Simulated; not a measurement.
# Au3Cd3Ce3, PBE +U: a self-consistent calculation at fixed positions

Program: an electronic-structure code (development build), plane waves with its own PAW datasets. The cell is strained, with displaced atoms. It was generated, and needn't be a real material.

## Input

Lengths are in Å, energies in eV and positions fractional. Keys for the starting density, mixing and convergence are left out.

```yaml
crystal:
  lattice:
    - [7.638848, -0.225433, -0.122895]
    - [-4.014655, 7.069144, 0.084588]
    - [-0.06436, 0.013993, 4.155859]
  atoms:
    - { symbol: Au, position: [0.015252, 0.022261, 0.003168] }
    - { symbol: Cd, position: [0.754202, 0.018669, 0.489794] }
    - { symbol: Cd, position: [0.248487, 0.252167, 0.502246] }
    - { symbol: Cd, position: [0.992956, 0.750582, 0.521872] }
    - { symbol: Au, position: [0.365384, 0.677058, 0.538198] }
    - { symbol: Au, position: [0.633287, 0.300275, 0.546147] }
    - { symbol: Ce, position: [0.4241, 0.994112, 0.935732], spin: 1.0 }
    - { symbol: Ce, position: [0.549362, 0.59154, 0.987181], spin: 1.0 }
    - { symbol: Ce, position: [0.011833, 0.428619, 0.018587], spin: 1.0 }
kpoints:
  mp_grid: { grid: [3, 3, 4], shift: [0.5, 0.5, 0.0] }
magnetization:
  spin_polarized: true
scf:
  occupations: { method: cold, width: 0.0824 }
hamiltonian:
  pseudopotentials: { kind: paw }
  xc: pbe
  hubbard:
    projectors: all-electron-ortho-atomic
    sites: [{ species: Ce, l: f, u_eff: 6.73 }]
basis:
  ecutwfc: 420
```

## Result

- Free energy: -83939.8443 eV per cell, -9326.6494 eV per atom (its zero depends on the PAW datasets)
- Energy extrapolated to zero smearing: -83939.8452 eV per cell
- Valence electrons: 153
- k-points at the start of the run: 19
- Spin: collinear
- Total spin moment of the cell: about 3.2 μB

Electrons near each atom are the smooth valence density's integral over a sphere (radii in Å: Au 1.40, Cd 1.40, Ce 1.40). The spheres may overlap, only waves up to 11 Å⁻¹ are summed, and the values aren't ionic charges. The spin moments are the program's own, from other spheres that don't overlap.

| Atom | Electrons | Spin moment, μB |
|---|---|---|
| Au 1 | 17.87 | 0.00 |
| Cd 2 | 18.85 | 0.00 |
| Cd 3 | 18.88 | 0.00 |
| Cd 4 | 18.74 | 0.00 |
| Au 5 | 18.08 | 0.00 |
| Au 6 | 17.94 | 0.00 |
| Ce 7 | 9.38 | 0.98 |
| Ce 8 | 9.40 | 0.97 |
| Ce 9 | 9.26 | 1.01 |

Long-wave Fourier components of the smooth valence density, as its integral over the cell times exp(-iG·r), in electrons:

| h k l | d, Å | Re | Im |
|---|---|---|---|
| 0 1 0 | 6.948 | 15.0 | -4.05 |
| 1 -1 0 | 6.854 | 11.9 | 5.40 |
| 1 0 0 | 6.530 | 5.05 | -3.10 |
| 0 0 1 | 4.154 | -41.1 | 11.3 |
| 1 -2 0 | 4.064 | 16.1 | 15.9 |
| 1 1 0 | 3.862 | 18.6 | 19.2 |
| 2 -1 0 | 3.813 | 19.5 | -25.4 |
| 1 -1 -1 | 3.602 | 1.57 | 5.53 |
| 0 1 1 | 3.574 | 1.76 | 0.12 |
| 0 1 -1 | 3.557 | 5.46 | 2.74 |
| 1 0 -1 | 3.544 | 9.22 | 3.27 |
| 1 -1 1 | 3.505 | 10.6 | -2.65 |
| 0 2 0 | 3.474 | -9.63 | -9.60 |
| 1 0 1 | 3.467 | 11.9 | -8.76 |

This state isn't known to be the ground state. An open f shell has many self-consistent states, and a run often ends in a higher one.
